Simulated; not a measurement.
# Bi4Sm2Au2, r2SCAN: a self-consistent calculation at fixed positions

Program: an electronic-structure code (development build), plane waves with its own PAW datasets. The cell matches entry 1561802 of the Crystallography Open Database, at 1.010 times its volume per atom.

## Input

Lengths are in Å, energies in eV and positions fractional. Keys for the starting density, mixing and convergence are left out.

```yaml
crystal:
  lattice:
    - [4.61427, 0.0, 0.0]
    - [0.0, 4.61427, 0.0]
    - [0.0, 0.0, 9.779364]
  atoms:
    - { symbol: Bi, position: [0.25, 0.25, 0.8153] }
    - { symbol: Bi, position: [0.75, 0.75, 0.1847] }
    - { symbol: Sm, position: [0.75, 0.75, 0.7635] }
    - { symbol: Sm, position: [0.25, 0.25, 0.2365] }
    - { symbol: Bi, position: [0.75, 0.25, 0.5] }
    - { symbol: Bi, position: [0.25, 0.75, 0.5] }
    - { symbol: Au, position: [0.75, 0.25, 0.0] }
    - { symbol: Au, position: [0.25, 0.75, 0.0] }
kpoints:
  mp_grid: { grid: [4, 4, 2], shift: [0.0, 0.0, 0.5] }
magnetization:
  spin_polarized: false
scf:
  occupations: { method: fermi_dirac }
  lower_state_search: standard
hamiltonian:
  pseudopotentials: { kind: paw }
  xc: r2scan
basis:
  ecutwfc: 500
```

## Result

- Free energy: -92482.4939 eV per cell, -11560.3117 eV per atom (its zero depends on the PAW datasets)
- Energy extrapolated to zero smearing: -92482.3401 eV per cell
- Valence electrons: 130
- k-points at the start of the run: 16 (the crystal's symmetry wasn't imposed)
- Spin: not polarised

Electrons near each atom are the smooth valence density's integral over a sphere (radii in Å: Bi 1.40, Sm 1.40, Au 1.40). The spheres may overlap, only waves up to 11 Å⁻¹ are summed, and the values aren't ionic charges.

| Atom | Electrons |
|---|---|
| Bi 1 | 12.95 |
| Bi 2 | 12.95 |
| Sm 3 | 13.69 |
| Sm 4 | 13.69 |
| Bi 5 | 12.88 |
| Bi 6 | 12.89 |
| Au 7 | 17.92 |
| Au 8 | 17.91 |

Long-wave Fourier components of the smooth valence density, as its integral over the cell times exp(-iG·r), in electrons:

| h k l | d, Å | Re | Im |
|---|---|---|---|
| 0 0 1 | 9.779 | 21.9 | 0.00 |
| 0 0 2 | 4.890 | 14.7 | 0.00 |
| 0 1 1 | 4.173 | -3.05 | 0.00 |
| 0 1 -1 | 4.173 | 3.05 | 0.00 |
| 1 0 1 | 4.173 | -3.05 | 0.00 |
| 1 0 -1 | 4.173 | 3.05 | 0.00 |
| 0 1 2 | 3.356 | 9.67 | 0.00 |
| 0 1 -2 | 3.356 | -9.67 | 0.00 |
| 1 0 2 | 3.356 | 9.67 | 0.00 |
| 1 0 -2 | 3.356 | -9.67 | 0.00 |
| 1 1 0 | 3.263 | 6.65 | 0.00 |
| 1 -1 0 | 3.263 | -6.65 | 0.00 |
| 0 0 3 | 3.260 | -13.0 | 0.00 |
| 1 1 1 | 3.095 | -0.22 | 0.00 |

This state isn't known to be the ground state.
